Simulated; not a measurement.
# Pt8Gd4, PBE: a self-consistent calculation at fixed positions

Program: an electronic-structure code (development build), plane waves with its own PAW datasets. The cell is a known structure type with other elements put in, then strained and with its atoms displaced. It was generated, and needn't be a real material.

## Input

Lengths are in Å, energies in eV and positions fractional. Keys for the starting density, mixing and convergence are left out.

```yaml
crystal:
  lattice:
    - [5.508818, 0.112819, -0.069302]
    - [-2.656705, 4.69163, -0.052401]
    - [-0.115151, -0.16702, 9.194683]
  atoms:
    - { symbol: Pt, position: [0.963641, 0.997557, 0.996525] }
    - { symbol: Pt, position: [0.95059, 0.007965, 0.504592] }
    - { symbol: Pt, position: [0.887427, 0.687733, 0.254214] }
    - { symbol: Pt, position: [0.170888, 0.840633, 0.783316] }
    - { symbol: Pt, position: [0.273898, 0.11863, 0.259115] }
    - { symbol: Pt, position: [0.155949, 0.310054, 0.70892] }
    - { symbol: Pt, position: [0.834754, 0.179352, 0.288035] }
    - { symbol: Pt, position: [0.631042, 0.791568, 0.75831] }
    - { symbol: Gd, position: [0.328094, 0.6349, 0.051657] }
    - { symbol: Gd, position: [0.634401, 0.323035, 0.552985] }
    - { symbol: Gd, position: [0.335384, 0.622678, 0.388549] }
    - { symbol: Gd, position: [0.715341, 0.410595, 0.952737] }
kpoints:
  mp_grid: { grid: [4, 4, 2], shift: [0.5, 0.0, 0.0] }
magnetization:
  spin_polarized: false
scf:
  occupations: { method: fermi_dirac }
  lower_state_search: "off"
hamiltonian:
  pseudopotentials: { kind: paw }
  xc: pbe
basis:
  ecutwfc: 420
```

## Result

- Free energy: -137492.6864 eV per cell, -11457.7239 eV per atom (its zero depends on the PAW datasets)
- Energy extrapolated to zero smearing: -137491.0053 eV per cell
- Valence electrons: 216
- k-points at the start of the run: 16
- Spin: not polarised

Electrons near each atom are the smooth valence density's integral over a sphere (radii in Å: Pt 1.40, Gd 1.40). The spheres may overlap, only waves up to 11 Å⁻¹ are summed, and the values aren't ionic charges.

| Atom | Electrons |
|---|---|
| Pt 1 | 17.02 |
| Pt 2 | 17.30 |
| Pt 3 | 17.28 |
| Pt 4 | 16.99 |
| Pt 5 | 17.27 |
| Pt 6 | 17.12 |
| Pt 7 | 17.21 |
| Pt 8 | 16.99 |
| Gd 9 | 15.93 |
| Gd 10 | 15.86 |
| Gd 11 | 16.00 |
| Gd 12 | 15.94 |

Long-wave Fourier components of the smooth valence density, as the integral over the cell of the density times exp(-iG·r), in electrons:

| h k l | d, Å | Re | Im |
|---|---|---|---|
| 0 0 1 | 9.188 | -2.09 | -5.34 |
| 1 0 0 | 4.846 | 23.5 | 0.90 |
| 0 1 0 | 4.743 | 9.13 | 3.00 |
| 1 -1 0 | 4.679 | 23.1 | 6.52 |
| 0 0 2 | 4.594 | -16.8 | 13.6 |
| 1 0 -1 | 4.358 | 0.87 | 5.69 |
| 0 1 -1 | 4.277 | 0.99 | 17.7 |
| 1 0 1 | 4.219 | 3.74 | -9.15 |
| 1 -1 -1 | 4.174 | 1.78 | -11.9 |
| 1 -1 1 | 4.165 | -7.23 | -1.75 |
| 0 1 1 | 4.154 | -10.9 | 17.0 |
| 1 0 -2 | 3.402 | -3.33 | 15.4 |
| 0 1 -2 | 3.360 | 1.76 | -12.1 |
| 1 -1 -2 | 3.283 | 0.93 | 10.0 |

This state isn't known to be the ground state. Spin polarisation was switched off, and a magnetic state may lie much lower.
